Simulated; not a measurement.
# Ta2Cr4O8, PBE: a self-consistent calculation at fixed positions

Program: an electronic-structure code (development build), plane waves with its own PAW datasets. The cell is a known structure type with other elements put in, then strained and with its atoms displaced. It was generated, and needn't be a real material.

## Input

Lengths are in Å, energies in eV and positions fractional. Keys for the starting density, mixing and convergence are left out.

```yaml
crystal:
  lattice:
    - [-0.002818, 4.185947, 4.173779]
    - [4.212819, -0.017722, 4.188682]
    - [4.193272, 4.181304, 0.001825]
  atoms:
    - { symbol: Ta, position: [0.128302, 0.122393, 0.135597] }
    - { symbol: Ta, position: [0.892591, 0.853042, 0.867322] }
    - { symbol: Cr, position: [0.511349, 0.492995, 0.484692] }
    - { symbol: Cr, position: [0.004507, 0.493546, 0.503421] }
    - { symbol: Cr, position: [0.51815, 0.510561, 0.981279] }
    - { symbol: Cr, position: [0.468082, 0.011091, 0.508557] }
    - { symbol: O, position: [0.242974, 0.282265, 0.276272] }
    - { symbol: O, position: [0.264752, 0.74859, 0.756333] }
    - { symbol: O, position: [0.274615, 0.255972, 0.675176] }
    - { symbol: O, position: [0.744516, 0.285201, 0.732661] }
    - { symbol: O, position: [0.725785, 0.273962, 0.277781] }
    - { symbol: O, position: [0.741862, 0.736588, 0.73057] }
    - { symbol: O, position: [0.278778, 0.731517, 0.232514] }
    - { symbol: O, position: [0.709224, 0.692316, 0.325289] }
kpoints:
  mp_grid: { grid: [4, 4, 4], shift: [0.0, 0.5, 0.5] }
magnetization:
  spin_polarized: false
scf:
  occupations: { method: fermi_dirac }
  lower_state_search: "off"
hamiltonian:
  pseudopotentials: { kind: paw }
  xc: pbe
basis:
  ecutwfc: 420
```

## Result

- Free energy: -37912.1426 eV per cell, -2708.0102 eV per atom (its zero depends on the PAW datasets)
- Energy extrapolated to zero smearing: -37911.8423 eV per cell
- Valence electrons: 130
- k-points at the start of the run: 32
- Spin: not polarised

Electrons near each atom are the smooth valence density's integral over a sphere (radii in Å: Ta 1.40, Cr 1.40, O 0.95). The spheres may overlap, only waves up to 11 Å⁻¹ are summed, and the values aren't ionic charges.

| Atom | Electrons |
|---|---|
| Ta 1 | 11.60 |
| Ta 2 | 11.73 |
| Cr 3 | 15.10 |
| Cr 4 | 14.54 |
| Cr 5 | 14.17 |
| Cr 6 | 14.49 |
| O 7 | 5.84 |
| O 8 | 5.88 |
| O 9 | 5.87 |
| O 10 | 5.76 |
| O 11 | 5.83 |
| O 12 | 5.84 |
| O 13 | 5.81 |
| O 14 | 5.85 |

Long-wave Fourier components of the smooth valence density, as its integral over the cell times exp(-iG·r), in electrons:

| h k l | d, Å | Re | Im |
|---|---|---|---|
| 0 1 0 | 4.861 | -17.1 | -0.17 |
| 1 0 0 | 4.838 | -13.6 | -1.47 |
| 1 1 1 | 4.834 | 13.0 | -0.70 |
| 0 0 1 | 4.831 | -17.9 | 1.13 |
| 0 1 1 | 4.204 | -2.09 | 7.15 |
| 1 0 1 | 4.192 | -0.62 | 1.52 |
| 1 1 0 | 4.180 | 0.70 | -7.47 |
| 1 -1 0 | 2.977 | 13.4 | -5.98 |
| 1 2 1 | 2.970 | -12.8 | -1.59 |
| 0 1 -1 | 2.965 | 14.9 | 3.36 |
| 1 1 2 | 2.961 | -14.5 | 4.78 |
| 1 0 -1 | 2.958 | 14.3 | -0.27 |
| 2 1 1 | 2.956 | -12.5 | -2.88 |
| 0 2 1 | 2.541 | -22.2 | -2.60 |

This state isn't known to be the ground state.
